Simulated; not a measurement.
# RhPtSi2Y, a composed functional +U: a self-consistent calculation at fixed positions

Program: an electronic-structure code (development build), plane waves with its own PAW datasets. The cell is a crystal's, with a point defect. It was generated, and needn't be a real material.

## Input

Lengths are in Å, energies in eV and positions fractional. Keys for the starting density, mixing and convergence are left out.

```yaml
crystal:
  lattice:
    - [-0.004311, 4.23221, 0.011898]
    - [4.191287, -0.004311, -0.011337]
    - [2.107055, 2.099712, -5.105172]
  atoms:
    - { symbol: Rh, position: [0.759548, 0.207972, 0.502872] }
    - { symbol: Pt, position: [0.261896, 0.761178, 0.474146] }
    - { symbol: Si, position: [0.314986, 0.373834, 0.232878] }
    - { symbol: Si, position: [0.696627, 0.558934, 0.707404] }
    - { symbol: "Y", position: [0.020565, 0.011784, 0.975707] }
kpoints:
  mp_grid: { grid: [5, 5, 4], shift: [0.0, 0.5, 0.0] }
magnetization:
  spin_polarized: false
scf:
  occupations: { method: fermi_dirac }
  lower_state_search: "off"
hamiltonian:
  pseudopotentials: { kind: paw }
  xc: { exchange: { rpw86: 0.23, slater: 0.77 }, correlation: lyp }
  hubbard:
    projectors: all-electron-ortho-atomic
    sites: [{ species: Rh, l: d, u_eff: 2.68 }]
basis:
  ecutwfc: 420
```

## Result

- Free energy: -23478.6392 eV per cell, -4695.7278 eV per atom (its zero depends on the PAW datasets)
- Energy extrapolated to zero smearing: -23478.5833 eV per cell
- Valence electrons: 54
- k-points at the start of the run: 51
- Spin: not polarised

Electrons near each atom are the smooth valence density's integral over a sphere (radii in Å: Rh 1.40, Pt 1.40, Si 1.40, Y 1.40). The spheres may overlap, only waves up to 11 Å⁻¹ are summed, and the values aren't ionic charges.

| Atom | Electrons |
|---|---|
| Rh 1 | 16.65 |
| Pt 2 | 17.21 |
| Si 3 | 3.67 |
| Si 4 | 3.95 |
| Y 5 | 8.80 |

Eigenvalues of the Hubbard occupation matrices (for one spin):

- Rh 1 4d: 0.82 0.84 0.86 0.88 0.89

Long-wave Fourier components of the smooth valence density, as its integral over the cell times exp(-iG·r), in electrons:

| h k l | d, Å | Re | Im |
|---|---|---|---|
| 0 0 1 | 5.105 | -21.5 | -0.98 |
| 1 0 0 | 3.917 | 5.15 | -1.14 |
| 1 0 1 | 3.902 | 1.18 | -0.05 |
| 0 1 1 | 3.885 | 3.15 | -0.83 |
| 0 1 0 | 3.870 | 7.91 | -0.45 |
| 1 -1 0 | 2.981 | -14.2 | 2.75 |
| 1 1 1 | 2.975 | -14.3 | -1.65 |
| 1 0 -1 | 2.659 | 7.45 | -1.87 |
| 0 1 2 | 2.649 | 5.10 | 1.60 |
| 1 0 2 | 2.645 | 8.29 | 1.31 |
| 0 1 -1 | 2.635 | 0.29 | -1.02 |
| 1 -1 -1 | 2.583 | 21.4 | -4.83 |
| 1 1 0 | 2.571 | 22.1 | -0.40 |
| 1 1 2 | 2.570 | 22.4 | 3.64 |

This state isn't known to be the ground state.
